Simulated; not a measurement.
# P2Nd2As2Mn2Na2, PBE: a self-consistent calculation at fixed positions

Program: an electronic-structure code (development build), plane waves with its own PAW datasets. The cell is a stack of two films. It was generated, and needn't be a real material.

## Input

Lengths are in Å, energies in eV and positions fractional. Keys for the starting density, mixing and convergence are left out.

```yaml
crystal:
  lattice:
    - [4.045956, 0.05367, 0.027334]
    - [-0.05367, -4.013908, 0.019596]
    - [0.087645, -0.062832, 13.308087]
  atoms:
    - { symbol: P, position: [0.461607, 0.873783, 0.104944] }
    - { symbol: P, position: [0.978179, 0.355885, 0.331173] }
    - { symbol: Nd, position: [0.978343, 0.3533, 0.114932] }
    - { symbol: Nd, position: [0.49365, 0.912178, 0.330278] }
    - { symbol: As, position: [0.133738, 0.118993, 0.840056] }
    - { symbol: As, position: [0.578101, 0.560299, 0.590059] }
    - { symbol: Mn, position: [0.5778, 0.095977, 0.725226] }
    - { symbol: Mn, position: [0.16424, 0.604653, 0.719826] }
    - { symbol: Na, position: [0.13848, 0.082706, 0.51015] }
    - { symbol: Na, position: [0.587526, 0.600635, 0.920963] }
kpoints:
  mp_grid: { grid: [5, 5, 2], shift: [0.0, 0.5, 0.5] }
magnetization:
  spin_polarized: false
scf:
  occupations: { method: fermi_dirac }
  lower_state_search: "off"
hamiltonian:
  pseudopotentials: { kind: paw }
  xc: pbe
basis:
  ecutwfc: 420
```

## Result

- Free energy: -36657.1663 eV per cell, -3665.7166 eV per atom (its zero depends on the PAW datasets)
- Energy extrapolated to zero smearing: -36656.4124 eV per cell
- Valence electrons: 116
- k-points at the start of the run: 25
- Spin: not polarised

Electrons near each atom are the smooth valence density's integral over a sphere (radii in Å: P 1.39, Nd 1.40, As 1.40, Mn 1.40, Na 1.40). The spheres may overlap, only waves up to 11 Å⁻¹ are summed, and the values aren't ionic charges.

| Atom | Electrons |
|---|---|
| P 1 | 4.58 |
| P 2 | 4.64 |
| Nd 3 | 11.56 |
| Nd 4 | 11.60 |
| As 5 | 14.15 |
| As 6 | 14.03 |
| Mn 7 | 14.40 |
| Mn 8 | 14.41 |
| Na 9 | 8.39 |
| Na 10 | 8.36 |

Long-wave Fourier components of the smooth valence density, as its integral over the cell times exp(-iG·r), in electrons:

| h k l | d, Å | Re | Im |
|---|---|---|---|
| 0 0 1 | 13.307 | -5.58 | 26.3 |
| 0 0 2 | 6.653 | -19.2 | -5.70 |
| 0 0 3 | 4.436 | 0.97 | -9.07 |
| 1 0 0 | 4.045 | -8.61 | -9.24 |
| 0 1 0 | 4.013 | 0.98 | -5.09 |
| 1 0 1 | 3.884 | 17.8 | -3.97 |
| 1 0 -1 | 3.855 | 2.07 | 5.92 |
| 0 1 1 | 3.852 | -1.64 | -8.49 |
| 0 1 -1 | 3.831 | -3.13 | -2.05 |
| 1 0 2 | 3.477 | 8.12 | 7.31 |
| 0 1 2 | 3.451 | -7.24 | 20.5 |
| 1 0 -2 | 3.436 | -5.38 | 5.28 |
| 0 1 -2 | 3.421 | -9.09 | -16.6 |
| 0 0 4 | 3.327 | -6.39 | -9.75 |

This state isn't known to be the ground state.
